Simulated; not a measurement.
# Na2Fe2F8, a composed functional: a self-consistent calculation at fixed positions

Program: an electronic-structure code (development build), plane waves with its own PAW datasets. The cell is a known structure type with other elements put in, at an estimated volume. It was generated, and needn't be a real material.

## Input

Lengths are in Å, energies in eV and positions fractional. Keys for the starting density, mixing and convergence are left out.

```yaml
crystal:
  lattice:
    - [5.668116, 0.0, 0.0]
    - [0.0, 4.834104, 0.0]
    - [-1.76181, 0.0, 5.399829]
  atoms:
    - { symbol: Na, position: [0.5, 0.5, 0.0] }
    - { symbol: Na, position: [0.5, 0.0, 0.5] }
    - { symbol: Fe, position: [0.0, 0.5, 0.5] }
    - { symbol: Fe, position: [0.0, 0.0, 0.0] }
    - { symbol: F, position: [0.8757, 0.7633, 0.6655] }
    - { symbol: F, position: [0.1243, 0.2633, 0.8345] }
    - { symbol: F, position: [0.1243, 0.2367, 0.3345] }
    - { symbol: F, position: [0.8757, 0.7367, 0.1655] }
    - { symbol: F, position: [0.3014, 0.6529, 0.6101] }
    - { symbol: F, position: [0.6986, 0.1529, 0.8899] }
    - { symbol: F, position: [0.6986, 0.3471, 0.3899] }
    - { symbol: F, position: [0.3014, 0.8471, 0.1101] }
kpoints:
  mp_grid: { grid: [4, 4, 4], shift: [0.0, 0.0, 0.0] }
magnetization:
  spin_polarized: false
scf:
  occupations: { method: tetrahedron }
  lower_state_search: "off"
hamiltonian:
  pseudopotentials: { kind: paw }
  xc: { exchange: r2scan, correlation: pbe }
basis:
  ecutwfc: 500
```

## Result

- Free energy: -18431.0968 eV per cell, -1535.9247 eV per atom (its zero depends on the PAW datasets)
- Valence electrons: 106
- k-points at the start of the run: 30
- Spin: not polarised

Electrons near each atom are the smooth valence density's integral over a sphere (radii in Å: Na 1.40, Fe 1.40, F 0.96). The spheres may overlap, only waves up to 11 Å⁻¹ are summed, and the values aren't ionic charges.

| Atom | Electrons |
|---|---|
| Na 1 | 8.43 |
| Na 2 | 8.43 |
| Fe 3 | 16.74 |
| Fe 4 | 16.74 |
| F 5 | 6.76 |
| F 6 | 6.76 |
| F 7 | 6.76 |
| F 8 | 6.76 |
| F 9 | 6.79 |
| F 10 | 6.79 |
| F 11 | 6.79 |
| F 12 | 6.79 |

Long-wave Fourier components of the smooth valence density, as its integral over the cell times exp(-iG·r), in electrons:

| h k l | d, Å | Re | Im |
|---|---|---|---|
| 1 0 0 | 5.389 | 22.2 | 0.00 |
| 0 1 1 | 3.602 | 19.7 | 0.00 |
| 0 1 -1 | 3.602 | 19.7 | 0.00 |
| 1 1 0 | 3.598 | 1.98 | 0.00 |
| 1 -1 0 | 3.598 | -1.98 | 0.00 |
| 1 1 -1 | 3.329 | 42.7 | 0.00 |
| 1 -1 -1 | 3.329 | 42.7 | 0.00 |
| 1 0 -2 | 2.784 | 6.70 | 0.00 |
| 1 1 1 | 2.744 | 22.2 | 0.00 |
| 1 -1 1 | 2.744 | 22.2 | 0.00 |
| 0 0 2 | 2.700 | 27.7 | 0.00 |
| 2 0 0 | 2.694 | 17.3 | 0.00 |
| 0 2 0 | 2.417 | 6.40 | 0.00 |
| 1 1 -2 | 2.413 | 2.39 | 0.00 |

This state isn't known to be the ground state.
